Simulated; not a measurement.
# K2Hg2O6, PBE: a self-consistent calculation at fixed positions

Program: an electronic-structure code (development build), plane waves with its own PAW datasets. The cell is a known structure type with other elements put in, at an estimated volume. It was generated, and needn't be a real material.

## Input

Lengths are in Å, energies in eV and positions fractional. Keys for the starting density, mixing and convergence are left out.

```yaml
crystal:
  lattice:
    - [2.076771, -4.853648, 0.0]
    - [2.076771, -1.98252, -4.4303]
    - [4.633387, 4.853648, 0.0]
  atoms:
    - { symbol: K, position: [0.712, 0.644, 0.068] }
    - { symbol: K, position: [0.288, 0.356, 0.932] }
    - { symbol: Hg, position: [0.322, 0.839, 0.483] }
    - { symbol: Hg, position: [0.678, 0.161, 0.517] }
    - { symbol: O, position: [0.75, 0.77, 0.66] }
    - { symbol: O, position: [0.14, 0.09, 0.66] }
    - { symbol: O, position: [0.43, 0.48, 0.66] }
    - { symbol: O, position: [0.25, 0.23, 0.34] }
    - { symbol: O, position: [0.86, 0.91, 0.34] }
    - { symbol: O, position: [0.57, 0.52, 0.34] }
kpoints:
  mp_grid: { grid: [5, 4, 3], shift: [0.0, 0.0, 0.5] }
magnetization:
  spin_polarized: false
scf:
  occupations: { method: fermi_dirac }
  lower_state_search: "off"
hamiltonian:
  pseudopotentials: { kind: paw }
  xc: pbe
basis:
  ecutwfc: 420
```

## Result

- Free energy: -34090.3770 eV per cell, -3409.0377 eV per atom (its zero depends on the PAW datasets)
- Energy extrapolated to zero smearing: -34090.2550 eV per cell
- Valence electrons: 94
- k-points at the start of the run: 31
- Spin: not polarised

Electrons near each atom are the smooth valence density's integral over a sphere (radii in Å: K 1.40, Hg 1.40, O 0.95). The spheres may overlap, only waves up to 11 Å⁻¹ are summed, and the values aren't ionic charges.

| Atom | Electrons |
|---|---|
| K 1 | 7.96 |
| K 2 | 7.96 |
| Hg 3 | 19.56 |
| Hg 4 | 19.56 |
| O 5 | 5.65 |
| O 6 | 5.65 |
| O 7 | 5.65 |
| O 8 | 5.65 |
| O 9 | 5.65 |
| O 10 | 5.65 |

Long-wave Fourier components of the smooth valence density, as its integral over the cell times exp(-iG·r), in electrons:

| h k l | d, Å | Re | Im |
|---|---|---|---|
| 0 0 1 | 5.978 | -39.0 | 0.00 |
| 0 1 0 | 4.430 | 7.95 | 0.00 |
| 1 0 -1 | 4.430 | 7.95 | 0.00 |
| 1 1 0 | 4.430 | 7.95 | 0.00 |
| 0 1 1 | 4.073 | -18.8 | 0.00 |
| 1 0 0 | 4.073 | -18.8 | 0.00 |
| 1 1 -1 | 4.073 | -18.8 | 0.00 |
| 0 1 -1 | 3.201 | -22.7 | 0.00 |
| 1 0 -2 | 3.201 | -22.7 | 0.00 |
| 1 1 1 | 3.201 | -22.7 | 0.00 |
| 0 0 2 | 2.989 | 19.0 | 0.00 |
| 0 1 2 | 2.822 | 12.1 | 0.00 |
| 1 0 1 | 2.822 | 12.1 | 0.00 |
| 1 1 -2 | 2.822 | 12.1 | 0.00 |

This state isn't known to be the ground state.
